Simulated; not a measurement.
# C4B4Dy2, PBE: a self-consistent calculation at fixed positions

Program: an electronic-structure code (development build), plane waves with its own PAW datasets. The cell is strained, with displaced atoms. It was generated, and needn't be a real material.

## Input

Lengths are in Å, energies in eV and positions fractional. Keys for the starting density, mixing and convergence are left out.

```yaml
crystal:
  lattice:
    - [5.416014, 0.003926, -0.007383]
    - [0.003926, 5.239916, 0.014198]
    - [-0.004895, 0.009414, 3.611446]
  atoms:
    - { symbol: C, position: [0.165475, 0.656734, 0.509503] }
    - { symbol: C, position: [0.336934, 0.151444, 0.510508] }
    - { symbol: C, position: [0.841084, 0.337853, 0.503917] }
    - { symbol: C, position: [0.659944, 0.835627, 0.482633] }
    - { symbol: B, position: [0.354044, 0.864372, 0.503185] }
    - { symbol: B, position: [0.13732, 0.36344, 0.517435] }
    - { symbol: B, position: [0.634748, 0.133402, 0.513326] }
    - { symbol: B, position: [0.872782, 0.654538, 0.514833] }
    - { symbol: Dy, position: [0.997771, 0.993469, 0.999867], spin: 5.0 }
    - { symbol: Dy, position: [0.49691, 0.514581, 0.002176], spin: 5.0 }
kpoints:
  mp_grid: { grid: [4, 4, 5], shift: [0.0, 0.0, 0.0] }
magnetization:
  spin_polarized: true
scf:
  occupations: { method: fermi_dirac }
hamiltonian:
  pseudopotentials: { kind: paw }
  xc: pbe
basis:
  ecutwfc: 420
```

## Result

- Free energy: -22842.2470 eV per cell, -2284.2247 eV per atom (its zero depends on the PAW datasets)
- Energy extrapolated to zero smearing: -22842.1023 eV per cell
- Valence electrons: 68
- k-points at the start of the run: 42
- Spin: collinear
- Total spin moment of the cell: about 9.4 μB

Electrons near each atom are the smooth valence density's integral over a sphere (radii in Å: C 1.06, B 1.15, Dy 1.40). The spheres may overlap, only waves up to 11 Å⁻¹ are summed, and the values aren't ionic charges. The spin moments are the program's own, from other spheres that don't overlap.

| Atom | Electrons | Spin moment, μB |
|---|---|---|
| C 1 | 4.43 | 0.00 |
| C 2 | 4.36 | 0.00 |
| C 3 | 4.22 | 0.00 |
| C 4 | 4.35 | 0.00 |
| B 5 | 3.98 | 0.00 |
| B 6 | 3.85 | 0.00 |
| B 7 | 3.80 | 0.00 |
| B 8 | 3.83 | 0.00 |
| Dy 9 | 17.94 | 4.63 |
| Dy 10 | 17.91 | 4.62 |

Long-wave Fourier components of the smooth valence density, as its integral over the cell times exp(-iG·r), in electrons:

| h k l | d, Å | Re | Im |
|---|---|---|---|
| 1 0 0 | 5.416 | 0.17 | -0.40 |
| 0 1 0 | 5.240 | 0.37 | 2.48 |
| 1 1 0 | 3.769 | 22.6 | -0.23 |
| 1 -1 0 | 3.763 | 22.5 | 1.27 |
| 0 0 1 | 3.611 | 10.0 | 0.48 |
| 1 0 -1 | 3.009 | -0.47 | -0.30 |
| 1 0 1 | 3.001 | 0.32 | 0.61 |
| 0 1 1 | 2.981 | 0.23 | 1.43 |
| 0 1 -1 | 2.966 | -0.52 | 1.52 |
| 2 0 0 | 2.708 | 18.5 | 0.81 |
| 0 2 0 | 2.620 | 18.0 | -1.29 |
| 1 -1 -1 | 2.613 | 26.4 | 1.34 |
| 1 1 1 | 2.610 | 26.5 | -0.36 |
| 1 1 -1 | 2.605 | 26.8 | -0.01 |

This state isn't known to be the ground state. An open f shell has many self-consistent states, and a run often ends in a higher one.
